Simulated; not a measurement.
# CdK4P2, r2SCAN: a self-consistent calculation at fixed positions

Program: an electronic-structure code (development build), plane waves with its own PAW datasets. The cell is a known structure type with other elements put in, at an estimated volume, with no exact symmetry. It was generated, and needn't be a real material.

## Input

Lengths are in Å, energies in eV and positions fractional. Keys for the starting density, mixing and convergence are left out.

```yaml
crystal:
  lattice:
    - [2.96303683, 5.51060088, -0.08784213]
    - [-3.19483539, 5.64442919, -0.00753488]
    - [-3.24471981, 1.83889719, 10.42817111]
  atoms:
    - { symbol: Cd, position: [0.021895, 0.036688, 0.014316] }
    - { symbol: K, position: [0.378299, 0.220319, 0.178827] }
    - { symbol: K, position: [0.624555, 0.796469, 0.831558] }
    - { symbol: P, position: [0.101064, 0.772519, 0.259118] }
    - { symbol: P, position: [0.891923, 0.233241, 0.721989] }
    - { symbol: K, position: [0.20133, 0.592336, 0.641825] }
    - { symbol: K, position: [0.790599, 0.393735, 0.399975] }
kpoints:
  mp_grid: { grid: [4, 4, 2], shift: [0.5, 0.0, 0.0] }
magnetization:
  spin_polarized: false
scf:
  occupations: { method: methfessel_paxton, width: 0.0105 }
  lower_state_search: "off"
hamiltonian:
  pseudopotentials: { kind: paw }
  xc: r2scan
basis:
  ecutwfc: 500
```

## Result

- Free energy: -15957.6605 eV per cell, -2279.6658 eV per atom (its zero depends on the PAW datasets)
- Energy extrapolated to zero smearing: -15957.6605 eV per cell
- Valence electrons: 66
- k-points at the start of the run: 16
- Spin: not polarised

Electrons near each atom are the smooth valence density's integral over a sphere (radii in Å: Cd 1.40, K 1.40, P 1.39). The spheres may overlap, only waves up to 11 Å⁻¹ are summed, and the values aren't ionic charges.

| Atom | Electrons |
|---|---|
| Cd 1 | 18.60 |
| K 2 | 7.79 |
| K 3 | 7.79 |
| P 4 | 4.11 |
| P 5 | 4.05 |
| K 6 | 7.79 |
| K 7 | 7.79 |

Long-wave Fourier components of the smooth valence density, as the integral over the cell of the density times exp(-iG·r), in electrons:

| h k l | d, Å | Re | Im |
|---|---|---|---|
| 0 0 1 | 10.400 | 13.7 | -0.43 |
| 1 1 0 | 5.503 | 14.7 | -5.24 |
| 0 1 1 | 5.417 | 16.3 | -4.51 |
| 1 1 1 | 5.219 | 8.89 | -6.63 |
| 0 0 2 | 5.200 | 1.76 | -3.71 |
| 1 0 0 | 5.191 | 17.0 | -2.02 |
| 0 1 0 | 5.153 | 9.66 | -4.59 |
| 1 0 -1 | 5.058 | 13.1 | -2.74 |
| 1 1 -1 | 4.573 | 4.26 | -2.80 |
| 0 1 2 | 4.518 | 7.53 | -6.86 |
| 1 0 1 | 4.318 | 4.95 | -4.11 |
| 1 1 2 | 4.120 | 31.7 | -12.7 |
| 1 0 -2 | 4.098 | 34.4 | 5.36 |
| 0 1 -1 | 4.091 | 34.0 | 0.15 |

This state isn't known to be the ground state.
